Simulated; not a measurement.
# Lu2Sr2Co2S6, a composed functional: a self-consistent calculation at fixed positions

Program: an electronic-structure code (development build), plane waves with its own PAW datasets. The cell is a known structure type with other elements put in, at an estimated volume. It was generated, and needn't be a real material.

## Input

Lengths are in Å, energies in eV and positions fractional. Keys for the starting density, mixing and convergence are left out.

```yaml
crystal:
  lattice:
    - [3.87669563, 0.0, 0.0]
    - [1.93834831, -6.41833859, 0.0]
    - [0.0, 0.0, -9.93260544]
  atoms:
    - { symbol: Lu, position: [0.0, 0.0, 0.0] }
    - { symbol: Lu, position: [0.0, 0.0, 0.5] }
    - { symbol: Sr, position: [0.74784, 0.50432, 0.75] }
    - { symbol: Sr, position: [0.25216, 0.49568, 0.25] }
    - { symbol: Co, position: [0.47066, 0.05868, 0.75] }
    - { symbol: Co, position: [0.52934, 0.94132, 0.25] }
    - { symbol: S, position: [0.36458, 0.27084, 0.9363] }
    - { symbol: S, position: [0.63542, 0.72916, 0.4363] }
    - { symbol: S, position: [0.63542, 0.72916, 0.0637] }
    - { symbol: S, position: [0.36458, 0.27084, 0.5637] }
    - { symbol: S, position: [0.0758, 0.8484, 0.75] }
    - { symbol: S, position: [0.9242, 0.1516, 0.25] }
kpoints:
  mp_grid: { grid: [5, 3, 2], shift: [0.5, 0.0, 0.5] }
magnetization:
  spin_polarized: false
scf:
  occupations: { method: fermi_dirac }
  lower_state_search: "off"
hamiltonian:
  pseudopotentials: { kind: paw }
  xc: { exchange: r2scan, correlation: pbe }
basis:
  ecutwfc: 500
```

## Result

- Free energy: -52310.3699 eV per cell, -4359.1975 eV per atom (its zero depends on the PAW datasets)
- Energy extrapolated to zero smearing: -52310.1643 eV per cell
- Valence electrons: 140
- k-points at the start of the run: 8
- Spin: not polarised

Electrons near each atom are the smooth valence density's integral over a sphere (radii in Å: Lu 1.40, Sr 1.40, Co 1.39, S 1.32). The spheres may overlap, only waves up to 11 Å⁻¹ are summed, and the values aren't ionic charges.

| Atom | Electrons |
|---|---|
| Lu 1 | 22.93 |
| Lu 2 | 22.93 |
| Sr 3 | 8.01 |
| Sr 4 | 8.01 |
| Co 5 | 16.77 |
| Co 6 | 16.77 |
| S 7 | 5.49 |
| S 8 | 5.49 |
| S 9 | 5.49 |
| S 10 | 5.49 |
| S 11 | 5.56 |
| S 12 | 5.56 |

Long-wave Fourier components of the smooth valence density, as its integral over the cell times exp(-iG·r), in electrons:

| h k l | d, Å | Re | Im |
|---|---|---|---|
| 0 1 0 | 6.418 | 61.6 | 0.00 |
| 0 1 1 | 5.391 | 10.3 | 0.00 |
| 0 1 -1 | 5.391 | -10.3 | 0.00 |
| 0 0 2 | 4.966 | 1.84 | 0.00 |
| 0 1 2 | 3.928 | 19.1 | 0.00 |
| 0 1 -2 | 3.928 | 19.1 | 0.00 |
| 1 0 0 | 3.711 | 7.70 | 0.00 |
| 1 1 0 | 3.711 | 7.70 | 0.00 |
| 1 0 1 | 3.476 | 1.17 | 0.00 |
| 1 0 -1 | 3.476 | -1.17 | 0.00 |
| 1 1 1 | 3.476 | -1.17 | 0.00 |
| 1 1 -1 | 3.476 | 1.17 | 0.00 |
| 0 2 0 | 3.209 | 51.4 | 0.00 |
| 0 2 1 | 3.054 | 11.3 | 0.00 |

This state isn't known to be the ground state.
